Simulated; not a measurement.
# H2Ge2K4, PBE with spin-orbit coupling: a self-consistent calculation at fixed positions

Program: an electronic-structure code (development build), plane waves with its own PAW datasets. The cell is a known structure type with other elements put in, at an estimated volume. It was generated, and needn't be a real material.

## Input

Lengths are in Å, energies in eV and positions fractional. Keys for the starting density, mixing and convergence are left out.

```yaml
crystal:
  lattice:
    - [4.681723, 3.537482, 0.0]
    - [4.681723, -3.537482, 0.0]
    - [0.0, 0.0, -5.901066]
  atoms:
    - { symbol: H, position: [0.5, 0.5, 0.0] }
    - { symbol: H, position: [0.5, 0.5, 0.5] }
    - { symbol: Ge, position: [0.25211, 0.74789, 0.75] }
    - { symbol: Ge, position: [0.74789, 0.25211, 0.25] }
    - { symbol: K, position: [0.68271, 0.97299, 0.75] }
    - { symbol: K, position: [0.31729, 0.02701, 0.25] }
    - { symbol: K, position: [0.97299, 0.68271, 0.25] }
    - { symbol: K, position: [0.02701, 0.31729, 0.75] }
kpoints:
  mp_grid: { grid: [3, 3, 3], shift: [0.5, 0.5, 0.5] }
magnetization:
  noncollinear: true
  spin_orbit: true
scf:
  occupations: { method: fermi_dirac }
hamiltonian:
  pseudopotentials: { kind: paw_fr }
  xc: pbe
basis:
  ecutwfc: 420
```

## Result

- Free energy: -14770.5717 eV per cell, -1846.3215 eV per atom (its zero depends on the PAW datasets)
- Energy extrapolated to zero smearing: -14770.4647 eV per cell
- Valence electrons: 66
- k-points at the start of the run: 8
- Spin: spinor wavefunctions, with every site's spin moment under 0.01 μB

Electrons near each atom are the smooth valence density's integral over a sphere (radii in Å: H 0.66, Ge 1.40, K 1.40). The spheres may overlap, only waves up to 11 Å⁻¹ are summed, and the values aren't ionic charges.

| Atom | Electrons |
|---|---|
| H 1 | 0.52 |
| H 2 | 0.52 |
| Ge 3 | 12.73 |
| Ge 4 | 12.73 |
| K 5 | 7.89 |
| K 6 | 7.89 |
| K 7 | 7.89 |
| K 8 | 7.89 |

Long-wave Fourier components of the smooth valence density, as its integral over the cell times exp(-iG·r), in electrons:

| h k l | d, Å | Re | Im |
|---|---|---|---|
| 1 0 0 | 5.645 | 6.27 | 0.00 |
| 0 1 0 | 5.645 | 6.27 | 0.00 |
| 1 1 0 | 4.682 | 10.4 | 0.00 |
| 0 1 1 | 4.079 | -13.3 | 0.00 |
| 0 1 -1 | 4.079 | 13.3 | 0.00 |
| 1 0 1 | 4.079 | 13.3 | 0.00 |
| 1 0 -1 | 4.079 | -13.3 | 0.00 |
| 1 -1 0 | 3.538 | -25.6 | 0.00 |
| 1 -1 1 | 3.034 | -20.1 | 0.00 |
| 1 -1 -1 | 3.034 | 20.1 | 0.00 |
| 0 0 2 | 2.950 | -37.7 | 0.00 |
| 1 2 0 | 2.856 | -13.2 | 0.00 |
| 2 1 0 | 2.856 | -13.2 | 0.00 |
| 2 0 0 | 2.822 | -14.5 | 0.00 |

This state isn't known to be the ground state.
